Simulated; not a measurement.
# Se4HgK2Sn, r2SCAN: a self-consistent calculation at fixed positions

Program: an electronic-structure code (development build), plane waves with its own PAW datasets. The cell is a crystal's, with a point defect. It was generated, and needn't be a real material.

## Input

Lengths are in Å, energies in eV and positions fractional. Keys for the starting density, mixing and convergence are left out.

```yaml
crystal:
  lattice:
    - [-4.115933, 3.996762, 3.622854]
    - [3.947902, -3.969134, 3.395708]
    - [4.114051, 3.967251, -3.59078]
  atoms:
    - { symbol: Se, position: [0.476214, 0.487825, 0.994173] }
    - { symbol: Hg, position: [0.006984, 0.013487, 0.997166] }
    - { symbol: K, position: [0.506265, 0.002773, 0.502199] }
    - { symbol: K, position: [0.993163, 0.511216, 0.492528] }
    - { symbol: Se, position: [0.570035, 0.544467, 0.641479] }
    - { symbol: Se, position: [0.451989, 0.099487, 0.006629] }
    - { symbol: Sn, position: [0.914688, 0.91714, 0.350957] }
    - { symbol: Se, position: [0.10185, 0.459589, 0.998881] }
kpoints:
  mp_grid: { grid: [4, 4, 3], shift: [0.5, 0.0, 0.0] }
magnetization:
  spin_polarized: false
scf:
  occupations: { method: fermi_dirac }
  lower_state_search: "off"
hamiltonian:
  pseudopotentials: { kind: paw }
  xc: r2scan
basis:
  ecutwfc: 500
```

## Result

- Free energy: -44866.1106 eV per cell, -5608.2638 eV per atom (its zero depends on the PAW datasets)
- Energy extrapolated to zero smearing: -44866.0281 eV per cell
- Valence electrons: 116
- k-points at the start of the run: 24
- Spin: not polarised

Electrons near each atom are the smooth valence density's integral over a sphere (radii in Å: Se 1.40, Hg 1.40, K 1.40, Sn 1.40). The spheres may overlap, only waves up to 11 Å⁻¹ are summed, and the values aren't ionic charges.

| Atom | Electrons |
|---|---|
| Se 1 | 14.94 |
| Hg 2 | 18.57 |
| K 3 | 7.85 |
| K 4 | 7.85 |
| Se 5 | 14.90 |
| Se 6 | 14.94 |
| Sn 7 | 12.18 |
| Se 8 | 14.96 |

Long-wave Fourier components of the smooth valence density, as its integral over the cell times exp(-iG·r), in electrons:

| h k l | d, Å | Re | Im |
|---|---|---|---|
| 1 -1 0 | 5.664 | 25.0 | -1.34 |
| 0 0 1 | 5.663 | 29.2 | 1.73 |
| 1 0 -1 | 5.420 | 3.39 | -5.36 |
| 1 0 0 | 5.284 | -1.73 | -2.89 |
| 0 1 -1 | 5.242 | 2.26 | -1.56 |
| 0 1 0 | 5.167 | -2.63 | -4.25 |
| 1 -1 -1 | 4.027 | 9.37 | 0.15 |
| 1 -1 1 | 3.982 | 11.6 | 5.90 |
| 1 1 -1 | 3.506 | -6.61 | 4.34 |
| 2 -1 -1 | 3.261 | 8.09 | 27.5 |
| 1 0 -2 | 3.251 | -0.17 | -32.8 |
| 2 -1 0 | 3.219 | 3.67 | 29.4 |
| 0 1 -2 | 3.199 | 1.69 | -28.7 |
| 1 0 1 | 3.163 | 2.20 | -32.1 |

This state isn't known to be the ground state.
